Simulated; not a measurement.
# PbCrO3, HSE06: a self-consistent calculation at fixed positions

Program: an electronic-structure code (development build), plane waves with its own PAW datasets. The cell is a known structure type with other elements put in, at an estimated volume. It was generated, and needn't be a real material.

## Input

Lengths are in Å, energies in eV and positions fractional. Keys for the starting density, mixing and convergence are left out.

```yaml
crystal:
  lattice:
    - [3.90348191, 0.0, 0.0]
    - [0.0, 3.90348191, 0.0]
    - [0.0, 0.0, 3.90348191]
  atoms:
    - { symbol: Pb, position: [0.0, 0.0, 0.0], spin: 0.0 }
    - { symbol: Cr, position: [0.5, 0.5, 0.5], spin: 3.0 }
    - { symbol: O, position: [0.5, 0.5, 0.0], spin: 0.0 }
    - { symbol: O, position: [0.5, 0.0, 0.5], spin: 0.0 }
    - { symbol: O, position: [0.0, 0.5, 0.5], spin: 0.0 }
kpoints:
  mp_grid: { grid: [3, 3, 3], shift: [0, 0, 0] }
magnetization:
  spin_polarized: true
scf:
  occupations: { method: fermi_dirac }
hamiltonian:
  pseudopotentials: { kind: paw }
  xc: hse06
basis:
  ecutwfc: 420
```

## Result

The hybrid ran on the mesh above. Its free energy and density were then corrected to a 5×5×5 mesh, by adding the change that a PBE run showed between the two meshes.

- Free energy: -16987.9771 eV per cell, -3397.5954 eV per atom (its zero depends on the PAW datasets)
- Valence electrons: 46
- Spin: collinear
- Total spin moment of the cell: about 2.0 μB

Electrons near each atom are the smooth valence density's integral over a sphere (radii in Å: Pb 1.40, Cr 1.40, O 0.95). The spheres may overlap, only waves up to 11 Å⁻¹ are summed, and the values aren't ionic charges. The spin moments are the program's own, from other spheres that don't overlap.

| Atom | Electrons | Spin moment, μB |
|---|---|---|
| Pb 1 | 11.74 | -0.02 |
| Cr 2 | 14.18 | 1.83 |
| O 3 | 5.70 | -0.04 |
| O 4 | 5.70 | -0.04 |
| O 5 | 5.70 | -0.04 |

Long-wave Fourier components of the smooth valence density, as its integral over the cell times exp(-iG·r), in electrons:

| h k l | d, Å | Re | Im |
|---|---|---|---|
| 0 0 1 | 3.904 | -6.39 | 0.00 |
| 0 1 0 | 3.904 | -6.39 | 0.00 |
| 1 0 0 | 3.904 | -6.39 | 0.00 |
| 0 1 1 | 2.760 | 11.1 | 0.00 |
| 0 1 -1 | 2.760 | 11.2 | 0.00 |
| 1 0 1 | 2.760 | 11.2 | 0.00 |
| 1 0 -1 | 2.760 | 11.1 | 0.00 |
| 1 1 0 | 2.760 | 11.1 | 0.00 |
| 1 -1 0 | 2.760 | 11.2 | 0.00 |
| 1 1 1 | 2.254 | 8.47 | 0.00 |
| 1 1 -1 | 2.254 | 8.47 | 0.00 |
| 1 -1 1 | 2.254 | 8.48 | 0.00 |
| 1 -1 -1 | 2.254 | 8.47 | 0.00 |
| 0 0 2 | 1.952 | 19.2 | 0.00 |

This state isn't known to be the ground state. A hybrid can settle in a wrong state on a partly filled d or f shell, so these values are doubtful.
